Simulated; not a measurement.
# Sb2Te2U2, r2SCAN: a self-consistent calculation at fixed positions

Program: an electronic-structure code (development build), plane waves with its own PAW datasets. The cell is a known structure type with other elements put in, at an estimated volume. It was generated, and needn't be a real material.

## Input

Lengths are in Å, energies in eV and positions fractional. Keys for the starting density, mixing and convergence are left out.

```yaml
crystal:
  lattice:
    - [0.0, 4.334351, 0.0]
    - [4.334351, 0.0, 0.0]
    - [2.167175, 2.167175, -9.018583]
  atoms:
    - { symbol: Sb, position: [0.5, 0.0, 0.0] }
    - { symbol: Sb, position: [0.0, 0.5, 0.0] }
    - { symbol: Te, position: [0.3122, 0.3122, 0.3756] }
    - { symbol: Te, position: [0.6878, 0.6878, 0.6244] }
    - { symbol: U, position: [0.1199, 0.1199, 0.7602] }
    - { symbol: U, position: [0.8801, 0.8801, 0.2398] }
kpoints:
  mp_grid: { grid: [4, 4, 2], shift: [0.0, 0.0, 0.0] }
magnetization:
  spin_polarized: false
scf:
  occupations: { method: fermi_dirac }
  lower_state_search: standard
hamiltonian:
  pseudopotentials: { kind: paw }
  xc: r2scan
basis:
  ecutwfc: 500
```

## Result

- Free energy: -55188.7698 eV per cell, -9198.1283 eV per atom (its zero depends on the PAW datasets)
- Energy extrapolated to zero smearing: -55188.5057 eV per cell
- Valence electrons: 90
- k-points at the start of the run: 14
- Spin: not polarised

Electrons near each atom are the smooth valence density's integral over a sphere (radii in Å: Sb 1.40, Te 1.40, U 1.40). The spheres may overlap, only waves up to 11 Å⁻¹ are summed, and the values aren't ionic charges.

| Atom | Electrons |
|---|---|
| Sb 1 | 13.33 |
| Sb 2 | 13.33 |
| Te 3 | 14.16 |
| Te 4 | 14.16 |
| U 5 | 10.83 |
| U 6 | 10.83 |

Long-wave Fourier components of the smooth valence density, as the integral over the cell of the density times exp(-iG·r), in electrons:

| h k l | d, Å | Re | Im |
|---|---|---|---|
| 0 0 1 | 9.019 | 8.36 | 0.00 |
| 0 0 2 | 4.509 | 5.67 | 0.00 |
| 0 1 1 | 4.214 | 3.13 | 0.00 |
| 1 0 1 | 4.214 | 3.13 | 0.00 |
| 0 1 0 | 4.214 | 3.13 | 0.00 |
| 1 0 0 | 4.214 | 3.13 | 0.00 |
| 0 1 2 | 3.516 | 11.2 | 0.00 |
| 1 0 2 | 3.516 | 11.2 | 0.00 |
| 0 1 -1 | 3.516 | 11.2 | 0.00 |
| 1 0 -1 | 3.516 | 11.2 | 0.00 |
| 1 1 1 | 3.065 | 12.2 | 0.00 |
| 1 -1 0 | 3.065 | 12.2 | 0.00 |
| 0 0 3 | 3.006 | 28.5 | 0.00 |
| 1 1 0 | 2.902 | -29.5 | 0.00 |

This state isn't known to be the ground state.
